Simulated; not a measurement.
# K2AgTl2S6, RPBE: a self-consistent calculation at fixed positions

Program: an electronic-structure code (development build), plane waves with its own PAW datasets. The cell is a crystal's, with a point defect. It was generated, and needn't be a real material.

## Input

Lengths are in Å, energies in eV and positions fractional. Keys for the starting density, mixing and convergence are left out.

```yaml
crystal:
  lattice:
    - [4.0789, 0.004306, -0.005345]
    - [2.032028, -7.036111, 0.002]
    - [0.013728, 0.006962, -10.49779]
  atoms:
    - { symbol: K, position: [0.719991, 0.518578, 0.750786] }
    - { symbol: K, position: [0.239507, 0.475753, 0.248563] }
    - { symbol: Ag, position: [0.568157, 0.903158, 0.243805] }
    - { symbol: Tl, position: [0.007325, 0.998039, 0.999538] }
    - { symbol: Tl, position: [0.994726, 0.01092, 0.503708] }
    - { symbol: S, position: [0.075969, 0.874367, 0.752225] }
    - { symbol: S, position: [0.952202, 0.125882, 0.243964] }
    - { symbol: S, position: [0.380429, 0.25718, 0.954588] }
    - { symbol: S, position: [0.616823, 0.750878, 0.458985] }
    - { symbol: S, position: [0.599666, 0.751533, 0.045444] }
    - { symbol: S, position: [0.372214, 0.24127, 0.544402] }
kpoints:
  mp_grid: { grid: [5, 3, 2], shift: [0.0, 0.0, 0.5] }
magnetization:
  spin_polarized: false
scf:
  occupations: { method: fermi_dirac }
  lower_state_search: "off"
hamiltonian:
  pseudopotentials: { kind: paw }
  xc: rpbe
basis:
  ecutwfc: 420
```

## Result

- Free energy: -39035.3442 eV per cell, -3548.6677 eV per atom (its zero depends on the PAW datasets)
- Energy extrapolated to zero smearing: -39035.1045 eV per cell
- Valence electrons: 99
- k-points at the start of the run: 15
- Spin: not polarised

Electrons near each atom are the smooth valence density's integral over a sphere (radii in Å: K 1.40, Ag 1.40, Tl 1.40, S 1.32). The spheres may overlap, only waves up to 11 Å⁻¹ are summed, and the values aren't ionic charges.

| Atom | Electrons |
|---|---|
| K 1 | 7.82 |
| K 2 | 7.82 |
| Ag 3 | 18.15 |
| Tl 4 | 11.19 |
| Tl 5 | 11.19 |
| S 6 | 5.07 |
| S 7 | 5.25 |
| S 8 | 5.08 |
| S 9 | 5.17 |
| S 10 | 5.27 |
| S 11 | 5.15 |

Long-wave Fourier components of the smooth valence density, as its integral over the cell times exp(-iG·r), in electrons:

| h k l | d, Å | Re | Im |
|---|---|---|---|
| 0 0 1 | 10.498 | 1.08 | -17.7 |
| 0 1 0 | 7.038 | 28.9 | 9.01 |
| 0 1 -1 | 5.849 | -5.83 | 14.6 |
| 0 1 1 | 5.842 | 6.20 | -12.4 |
| 0 0 2 | 5.249 | -3.59 | -2.12 |
| 0 1 -2 | 4.210 | 12.2 | -7.23 |
| 0 1 2 | 4.205 | 13.3 | -10.5 |
| 1 0 0 | 3.920 | -1.23 | 4.69 |
| 1 1 0 | 3.916 | -1.33 | -4.40 |
| 1 0 1 | 3.676 | -1.24 | 10.9 |
| 1 1 1 | 3.671 | 3.81 | 16.0 |
| 1 0 -1 | 3.669 | -0.09 | -12.0 |
| 1 1 -1 | 3.666 | -3.21 | -15.9 |
| 0 2 0 | 3.519 | 18.3 | 12.6 |

This state isn't known to be the ground state.
